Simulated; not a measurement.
# ZnPr, r2SCAN: a self-consistent calculation at fixed positions

Program: an electronic-structure code (development build), plane waves with its own PAW datasets. The cell matches entry 1538771 of the Crystallography Open Database, at 1.011 times its volume per atom.

## Input

Lengths are in Å, energies in eV and positions fractional. Keys for the starting density, mixing and convergence are left out.

```yaml
crystal:
  lattice:
    - [3.69719224, 0.0, 0.0]
    - [0.0, 3.69719224, 0.0]
    - [0.0, 0.0, 3.69719224]
  atoms:
    - { symbol: Zn, position: [0.5, 0.5, 0.5] }
    - { symbol: Pr, position: [0.0, 0.0, 0.0] }
kpoints:
  mp_grid: { grid: [5, 5, 5], shift: [0.5, 0.5, 0.5] }
magnetization:
  spin_polarized: false
scf:
  occupations: { method: fermi_dirac }
  lower_state_search: standard
hamiltonian:
  pseudopotentials: { kind: paw }
  xc: r2scan
basis:
  ecutwfc: 500
```

## Result

- Free energy: -10273.5781 eV per cell, -5136.7891 eV per atom (its zero depends on the PAW datasets)
- Energy extrapolated to zero smearing: -10273.4261 eV per cell
- Valence electrons: 25
- k-points at the start of the run: 63 (the crystal's symmetry wasn't imposed)
- Spin: not polarised

Electrons near each atom are the smooth valence density's integral over a sphere (radii in Å: Zn 1.40, Pr 1.40). The spheres may overlap, only waves up to 11 Å⁻¹ are summed, and the values aren't ionic charges.

| Atom | Electrons |
|---|---|
| Zn 1 | 11.22 |
| Pr 2 | 10.36 |

Long-wave Fourier components of the smooth valence density, as its integral over the cell times exp(-iG·r), in electrons:

| h k l | d, Å | Re | Im |
|---|---|---|---|
| 0 0 1 | 3.697 | -2.26 | 0.00 |
| 0 1 0 | 3.697 | -2.26 | 0.00 |
| 1 0 0 | 3.697 | -2.26 | 0.00 |
| 0 1 1 | 2.614 | 12.2 | 0.00 |
| 0 1 -1 | 2.614 | 12.2 | 0.00 |
| 1 0 1 | 2.614 | 12.2 | 0.00 |
| 1 0 -1 | 2.614 | 12.2 | 0.00 |
| 1 1 0 | 2.614 | 12.2 | 0.00 |
| 1 -1 0 | 2.614 | 12.2 | 0.00 |
| 1 1 1 | 2.135 | -3.63 | 0.00 |
| 1 1 -1 | 2.135 | -3.63 | 0.00 |
| 1 -1 1 | 2.135 | -3.63 | 0.00 |
| 1 -1 -1 | 2.135 | -3.63 | 0.00 |
| 0 0 2 | 1.849 | 7.84 | 0.00 |

This state isn't known to be the ground state.
